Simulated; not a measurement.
# Nd2BrCuSi2, r2SCAN: a self-consistent calculation at fixed positions

Program: an electronic-structure code (development build), plane waves with its own PAW datasets. The cell is a crystal's, with a point defect. It was generated, and needn't be a real material.

## Input

Lengths are in Å, energies in eV and positions fractional. Keys for the starting density, mixing and convergence are left out.

```yaml
crystal:
  lattice:
    - [4.605846, 0.011357, -0.014269]
    - [-2.293087, 3.927047, 0.024331]
    - [-0.026511, 0.036893, 8.412517]
  atoms:
    - { symbol: Nd, position: [0.89143, 0.936336, 0.015668] }
    - { symbol: Nd, position: [0.992899, 0.05508, 0.4634] }
    - { symbol: Br, position: [0.223079, 0.703857, 0.253502] }
    - { symbol: Cu, position: [0.645423, 0.27919, 0.716288] }
    - { symbol: Si, position: [0.332575, 0.634402, 0.749293] }
    - { symbol: Si, position: [0.638374, 0.339482, 0.247475] }
kpoints:
  mp_grid: { grid: [5, 5, 2], shift: [0.5, 0.5, 0.0] }
magnetization:
  spin_polarized: false
scf:
  occupations: { method: fermi_dirac }
  lower_state_search: standard
hamiltonian:
  pseudopotentials: { kind: paw }
  xc: r2scan
basis:
  ecutwfc: 500
```

## Result

- Free energy: -25388.3219 eV per cell, -4231.3870 eV per atom (its zero depends on the PAW datasets)
- Energy extrapolated to zero smearing: -25387.9573 eV per cell
- Valence electrons: 62
- k-points at the start of the run: 26
- Spin: not polarised

Electrons near each atom are the smooth valence density's integral over a sphere (radii in Å: Nd 1.40, Br 1.40, Cu 1.40, Si 1.40). The spheres may overlap, only waves up to 11 Å⁻¹ are summed, and the values aren't ionic charges.

| Atom | Electrons |
|---|---|
| Nd 1 | 11.44 |
| Nd 2 | 11.46 |
| Br 3 | 6.32 |
| Cu 4 | 18.29 |
| Si 5 | 3.04 |
| Si 6 | 3.39 |

Long-wave Fourier components of the smooth valence density, as its integral over the cell times exp(-iG·r), in electrons:

| h k l | d, Å | Re | Im |
|---|---|---|---|
| 0 0 1 | 8.412 | -3.69 | 7.69 |
| 0 0 2 | 4.206 | -6.65 | -4.40 |
| 1 0 0 | 3.983 | 3.87 | 14.5 |
| 1 -1 0 | 3.966 | 0.22 | -5.85 |
| 0 1 0 | 3.933 | 9.53 | -11.8 |
| 1 0 -1 | 3.601 | 12.8 | 14.4 |
| 1 -1 -1 | 3.601 | -6.82 | 10.7 |
| 1 0 1 | 3.599 | -12.0 | -10.0 |
| 0 1 1 | 3.575 | 16.2 | 4.47 |
| 1 -1 1 | 3.574 | 12.3 | -7.39 |
| 0 1 -1 | 3.551 | -15.0 | 13.2 |
| 1 -1 -2 | 2.900 | 28.1 | 8.01 |
| 1 0 -2 | 2.893 | 13.3 | -9.06 |
| 1 0 2 | 2.891 | 24.3 | 1.78 |

This state isn't known to be the ground state.
